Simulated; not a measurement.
# F6HfIn, r2SCAN: a self-consistent calculation at fixed positions

Program: an electronic-structure code (development build), plane waves with its own PAW datasets. The cell is a known structure type with other elements put in, then strained and with its atoms displaced. It was generated, and needn't be a real material.

## Input

Lengths are in Å, energies in eV and positions fractional. Keys for the starting density, mixing and convergence are left out.

```yaml
crystal:
  lattice:
    - [0.005361, 4.23508, 4.222879]
    - [4.265068, -0.018373, 4.246613]
    - [4.266689, 4.260435, -0.019994]
  atoms:
    - { symbol: F, position: [0.245938, 0.756626, 0.249643] }
    - { symbol: F, position: [0.248254, 0.755807, 0.752061] }
    - { symbol: F, position: [0.749986, 0.242655, 0.760698] }
    - { symbol: F, position: [0.757189, 0.241512, 0.248413] }
    - { symbol: F, position: [0.254188, 0.241699, 0.758491] }
    - { symbol: F, position: [0.749086, 0.755057, 0.244334] }
    - { symbol: Hf, position: [0.999226, 0.002887, 0.00242] }
    - { symbol: In, position: [0.503056, 0.500097, 0.4941] }
kpoints:
  mp_grid: { grid: [4, 4, 4], shift: [0.5, 0.5, 0.0] }
magnetization:
  spin_polarized: false
scf:
  occupations: { method: fermi_dirac }
  lower_state_search: "off"
hamiltonian:
  pseudopotentials: { kind: paw }
  xc: r2scan
basis:
  ecutwfc: 500
```

## Result

- Free energy: -26211.7042 eV per cell, -3276.4630 eV per atom (its zero depends on the PAW datasets)
- Energy extrapolated to zero smearing: -26211.6624 eV per cell
- Valence electrons: 81
- k-points at the start of the run: 32
- Spin: not polarised

Electrons near each atom are the smooth valence density's integral over a sphere (radii in Å: F 0.96, Hf 1.40, In 1.40). The spheres may overlap, only waves up to 11 Å⁻¹ are summed, and the values aren't ionic charges.

| Atom | Electrons |
|---|---|
| F 1 | 6.75 |
| F 2 | 6.74 |
| F 3 | 6.75 |
| F 4 | 6.76 |
| F 5 | 6.75 |
| F 6 | 6.75 |
| Hf 7 | 23.88 |
| In 8 | 11.47 |

Long-wave Fourier components of the smooth valence density, as its integral over the cell times exp(-iG·r), in electrons:

| h k l | d, Å | Re | Im |
|---|---|---|---|
| 0 0 1 | 4.931 | 12.6 | -0.69 |
| 0 1 0 | 4.929 | 13.1 | -0.36 |
| 1 1 1 | 4.900 | 11.5 | -0.76 |
| 1 0 0 | 4.892 | 11.7 | 0.28 |
| 0 1 1 | 4.263 | 42.3 | -0.79 |
| 1 0 1 | 4.257 | 42.3 | -0.27 |
| 1 1 0 | 4.245 | 42.3 | -0.37 |
| 0 1 -1 | 3.021 | 13.9 | -0.82 |
| 1 1 2 | 3.015 | 13.7 | 0.14 |
| 1 -1 0 | 3.010 | 13.8 | 0.20 |
| 1 2 1 | 3.009 | 13.8 | -0.84 |
| 1 0 -1 | 3.007 | 13.7 | 0.61 |
| 2 1 1 | 2.990 | 13.7 | -0.46 |
| 1 0 2 | 2.575 | 9.14 | -0.74 |

This state isn't known to be the ground state.
